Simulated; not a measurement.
# O2Tm2Br2, PBE: a self-consistent calculation at fixed positions

Program: an electronic-structure code (development build), plane waves with its own PAW datasets. The cell is a known structure type with other elements put in, then strained and with its atoms displaced. It was generated, and needn't be a real material.

## Input

Lengths are in Å, energies in eV and positions fractional. Keys for the starting density, mixing and convergence are left out.

```yaml
crystal:
  lattice:
    - [4.145289, 0.037638, -0.062251]
    - [0.037638, 3.911204, 0.083971]
    - [-0.110642, 0.149245, 6.859781]
  atoms:
    - { symbol: O, position: [0.979021, 0.954839, 0.007581] }
    - { symbol: O, position: [0.442523, 0.509, 0.048791] }
    - { symbol: Tm, position: [0.503479, 0.948794, 0.184164] }
    - { symbol: Tm, position: [0.976479, 0.484572, 0.880543] }
    - { symbol: Br, position: [0.495289, 0.069401, 0.606184] }
    - { symbol: Br, position: [0.015533, 0.508301, 0.408013] }
kpoints:
  mp_grid: { grid: [4, 5, 3], shift: [0.0, 0.5, 0.0] }
magnetization:
  spin_polarized: false
scf:
  occupations: { method: fermi_dirac }
  lower_state_search: "off"
hamiltonian:
  pseudopotentials: { kind: paw }
  xc: pbe
basis:
  ecutwfc: 420
```

## Result

- Free energy: -32532.2513 eV per cell, -5422.0419 eV per atom (its zero depends on the PAW datasets)
- Energy extrapolated to zero smearing: -32531.8275 eV per cell
- Valence electrons: 72
- k-points at the start of the run: 31
- Spin: not polarised

Electrons near each atom are the smooth valence density's integral over a sphere (radii in Å: O 0.95, Tm 1.40, Br 1.40). The spheres may overlap, only waves up to 11 Å⁻¹ are summed, and the values aren't ionic charges.

| Atom | Electrons |
|---|---|
| O 1 | 5.71 |
| O 2 | 5.73 |
| Tm 3 | 20.99 |
| Tm 4 | 20.97 |
| Br 5 | 6.12 |
| Br 6 | 6.13 |

Long-wave Fourier components of the smooth valence density, as its integral over the cell times exp(-iG·r), in electrons:

| h k l | d, Å | Re | Im |
|---|---|---|---|
| 0 0 1 | 6.853 | 25.3 | -6.47 |
| 1 0 0 | 4.143 | 0.07 | 1.38 |
| 0 1 0 | 3.908 | -1.38 | 4.14 |
| 1 0 -1 | 3.596 | 7.89 | -22.8 |
| 1 0 1 | 3.497 | 3.78 | 25.2 |
| 0 1 1 | 3.460 | 1.85 | -17.3 |
| 0 0 2 | 3.426 | 0.94 | 0.91 |
| 0 1 -1 | 3.333 | -12.4 | 24.1 |
| 1 1 0 | 2.871 | -26.2 | -3.69 |
| 1 -1 0 | 2.815 | -25.9 | 4.41 |
| 1 0 -2 | 2.683 | 14.9 | -32.3 |
| 1 1 1 | 2.658 | -6.32 | -0.72 |
| 1 -1 -1 | 2.654 | -11.1 | 1.85 |
| 1 1 -1 | 2.639 | -3.57 | -4.06 |

This state isn't known to be the ground state.
